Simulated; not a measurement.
# Zn2F2O6, r2SCAN: a self-consistent calculation at fixed positions

Program: an electronic-structure code (development build), plane waves with its own PAW datasets. The cell is a known structure type with other elements put in, at an estimated volume. It was generated, and needn't be a real material.

## Input

Lengths are in Å, energies in eV and positions fractional. Keys for the starting density, mixing and convergence are left out.

```yaml
crystal:
  lattice:
    - [4.775278, 0.0, 0.0]
    - [-2.387639, 4.135519, 0.0]
    - [-2.387639, 1.378506, 5.140166]
  atoms:
    - { symbol: Zn, position: [0.0, 0.0, 0.0] }
    - { symbol: Zn, position: [0.5, 0.5, 0.5] }
    - { symbol: F, position: [0.25, 0.75, 0.75] }
    - { symbol: F, position: [0.75, 0.25, 0.25] }
    - { symbol: O, position: [0.5264, 0.75, 0.75] }
    - { symbol: O, position: [0.25, 0.0264, 0.75] }
    - { symbol: O, position: [0.9736, 0.4736, 0.75] }
    - { symbol: O, position: [0.4736, 0.25, 0.25] }
    - { symbol: O, position: [0.75, 0.9736, 0.25] }
    - { symbol: O, position: [0.0264, 0.5264, 0.25] }
kpoints:
  mp_grid: { grid: [5, 5, 4], shift: [0.0, 0.0, 0.5] }
magnetization:
  spin_polarized: false
scf:
  occupations: { method: methfessel_paxton, width: 0.0212 }
  lower_state_search: "off"
hamiltonian:
  pseudopotentials: { kind: paw }
  xc: r2scan
basis:
  ecutwfc: 500
```

## Result

- Free energy: -11644.3481 eV per cell, -1164.4348 eV per atom (its zero depends on the PAW datasets)
- Energy extrapolated to zero smearing: -11644.3481 eV per cell
- Valence electrons: 74
- k-points at the start of the run: 30
- Spin: not polarised

Electrons near each atom are the smooth valence density's integral over a sphere (radii in Å: Zn 1.40, F 0.96, O 0.95). The spheres may overlap, only waves up to 11 Å⁻¹ are summed, and the values aren't ionic charges.

| Atom | Electrons |
|---|---|
| Zn 1 | 11.21 |
| Zn 2 | 11.21 |
| F 3 | 7.51 |
| F 4 | 7.51 |
| O 5 | 5.89 |
| O 6 | 5.89 |
| O 7 | 5.89 |
| O 8 | 5.89 |
| O 9 | 5.89 |
| O 10 | 5.89 |

Long-wave Fourier components of the smooth valence density, as its integral over the cell times exp(-iG·r), in electrons:

| h k l | d, Å | Re | Im |
|---|---|---|---|
| 1 0 -1 | 3.644 | 0.97 | 0.00 |
| 0 1 1 | 3.644 | 0.97 | 0.00 |
| 1 -1 0 | 3.644 | 0.97 | 0.00 |
| 0 1 -1 | 2.820 | 31.2 | 0.00 |
| 1 0 1 | 2.820 | 31.2 | 0.00 |
| 1 -1 -2 | 2.820 | 31.2 | 0.00 |
| 0 0 2 | 2.570 | -16.7 | 0.00 |
| 1 1 0 | 2.388 | 13.8 | 0.00 |
| 2 -1 -1 | 2.388 | 13.8 | 0.00 |
| 1 -2 -1 | 2.388 | 13.8 | 0.00 |
| 1 1 -1 | 2.165 | -15.3 | 0.00 |
| 1 1 1 | 2.165 | 15.3 | 0.00 |
| 1 -2 0 | 2.165 | 15.3 | 0.00 |
| 1 -2 -2 | 2.165 | -15.3 | 0.00 |

This state isn't known to be the ground state.
